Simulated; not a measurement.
# Ba2SbO6, a composed functional: a self-consistent calculation at fixed positions

Program: an electronic-structure code (development build), plane waves with its own PAW datasets. The cell is a crystal's, with a point defect. It was generated, and needn't be a real material.

## Input

Lengths are in Å, energies in eV and positions fractional. Keys for the starting density, mixing and convergence are left out.

```yaml
crystal:
  lattice:
    - [0.049123, 4.251997, 4.073103]
    - [4.27908, -0.023765, 4.145991]
    - [4.094669, 4.140474, 0.160645]
  atoms:
    - { symbol: Ba, position: [0.258743, 0.25627, 0.246087] }
    - { symbol: Ba, position: [0.745034, 0.76051, 0.749889] }
    - { symbol: Sb, position: [0.995315, 0.014098, 0.001553] }
    - { symbol: O, position: [0.774348, 0.243361, 0.214902] }
    - { symbol: O, position: [0.24351, 0.736978, 0.242543] }
    - { symbol: O, position: [0.237304, 0.788822, 0.74298] }
    - { symbol: O, position: [0.773672, 0.222402, 0.754427] }
    - { symbol: O, position: [0.230202, 0.232338, 0.781582] }
    - { symbol: O, position: [0.763425, 0.764222, 0.240316] }
kpoints:
  mp_grid: { grid: [4, 4, 4], shift: [0.5, 0.5, 0.5] }
magnetization:
  spin_polarized: false
scf:
  occupations: { method: fermi_dirac, width: 0.0514 }
  lower_state_search: "off"
hamiltonian:
  pseudopotentials: { kind: paw }
  xc: { exchange: r2scan, correlation: pbesol }
basis:
  ecutwfc: 500
```

## Result

- Free energy: -21875.6241 eV per cell, -2430.6249 eV per atom (its zero depends on the PAW datasets)
- Energy extrapolated to zero smearing: -21875.5620 eV per cell
- Valence electrons: 71
- k-points at the start of the run: 32
- Spin: not polarised

Electrons near each atom are the smooth valence density's integral over a sphere (radii in Å: Ba 1.40, Sb 1.40, O 0.95). The spheres may overlap, only waves up to 11 Å⁻¹ are summed, and the values aren't ionic charges.

| Atom | Electrons |
|---|---|
| Ba 1 | 7.35 |
| Ba 2 | 7.35 |
| Sb 3 | 14.51 |
| O 4 | 5.71 |
| O 5 | 5.56 |
| O 6 | 5.57 |
| O 7 | 5.62 |
| O 8 | 5.70 |
| O 9 | 5.60 |

Long-wave Fourier components of the smooth valence density, as its integral over the cell times exp(-iG·r), in electrons:

| h k l | d, Å | Re | Im |
|---|---|---|---|
| 0 1 0 | 4.876 | 14.8 | -1.18 |
| 1 1 1 | 4.844 | 14.7 | -0.80 |
| 1 0 0 | 4.759 | 14.3 | 0.29 |
| 0 0 1 | 4.593 | 14.1 | -0.08 |
| 1 0 1 | 4.206 | 10.5 | 1.16 |
| 0 1 1 | 4.155 | 10.6 | -0.11 |
| 1 1 0 | 4.024 | 10.7 | -0.92 |
| 1 -1 0 | 3.006 | 7.16 | 2.46 |
| 1 2 1 | 2.978 | 6.70 | 0.98 |
| 2 1 1 | 2.941 | 6.65 | -1.24 |
| 1 1 2 | 2.908 | 6.46 | -3.79 |
| 0 1 -1 | 2.875 | 6.14 | -4.82 |
| 1 0 -1 | 2.811 | 6.20 | 0.31 |
| 0 2 1 | 2.561 | 5.40 | -1.14 |

This state isn't known to be the ground state.
